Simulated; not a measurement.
# ErS2Tl, a composed functional: a self-consistent calculation at fixed positions

Program: an electronic-structure code (development build), plane waves with its own PAW datasets. The cell is strained, with displaced atoms. It was generated, and needn't be a real material.

## Input

Lengths are in Å, energies in eV and positions fractional. Keys for the starting density, mixing and convergence are left out.

```yaml
crystal:
  lattice:
    - [1.892584, 3.416359, -0.013416]
    - [-1.896662, 3.418713, -0.041001]
    - [0.053451, -2.337687, 7.477024]
  atoms:
    - { symbol: Er, position: [0.927458, 0.073557, 0.022594] }
    - { symbol: S, position: [0.300841, 0.221653, 0.78584] }
    - { symbol: S, position: [0.691563, 0.728115, 0.242481] }
    - { symbol: Tl, position: [0.429809, 0.519428, 0.52573] }
kpoints:
  mp_grid: { grid: [6, 6, 3], shift: [0.0, 0.0, 0.5] }
magnetization:
  spin_polarized: false
scf:
  occupations: { method: gaussian, width: 0.1489 }
  lower_state_search: "off"
hamiltonian:
  pseudopotentials: { kind: paw }
  xc: { exchange: { pbe: 0.17, b88: 0.83 }, correlation: vwn5 }
basis:
  ecutwfc: 420
```

## Result

- Free energy: -25617.4932 eV per cell, -6404.3733 eV per atom (its zero depends on the PAW datasets)
- Energy extrapolated to zero smearing: -25617.3702 eV per cell
- Valence electrons: 47
- k-points at the start of the run: 56
- Spin: not polarised

Electrons near each atom are the smooth valence density's integral over a sphere (radii in Å: Er 1.40, S 1.32, Tl 1.40). The spheres may overlap, only waves up to 11 Å⁻¹ are summed, and the values aren't ionic charges.

| Atom | Electrons |
|---|---|
| Er 1 | 20.05 |
| S 2 | 5.41 |
| S 3 | 5.42 |
| Tl 4 | 11.24 |

Long-wave Fourier components of the smooth valence density, as its integral over the cell times exp(-iG·r), in electrons:

| h k l | d, Å | Re | Im |
|---|---|---|---|
| 0 0 1 | 7.458 | 10.0 | -1.14 |
| 0 0 2 | 3.729 | 16.8 | -6.01 |
| 1 1 -1 | 3.386 | 9.75 | -1.16 |
| 1 0 0 | 3.279 | 4.77 | 3.51 |
| 0 1 0 | 3.270 | 6.30 | -5.92 |
| 1 1 0 | 3.254 | 16.7 | 1.20 |
| 0 1 -1 | 3.196 | 16.0 | -5.95 |
| 1 0 -1 | 3.172 | 12.7 | 12.0 |
| 1 1 -2 | 2.937 | 24.3 | 9.86 |
| 1 0 1 | 2.856 | 24.1 | 5.89 |
| 0 1 1 | 2.827 | 22.6 | -9.39 |
| 1 1 1 | 2.695 | 5.29 | -3.17 |
| 0 1 -2 | 2.690 | 6.06 | -4.10 |
| 1 0 -2 | 2.656 | 5.74 | 4.93 |

This state isn't known to be the ground state.
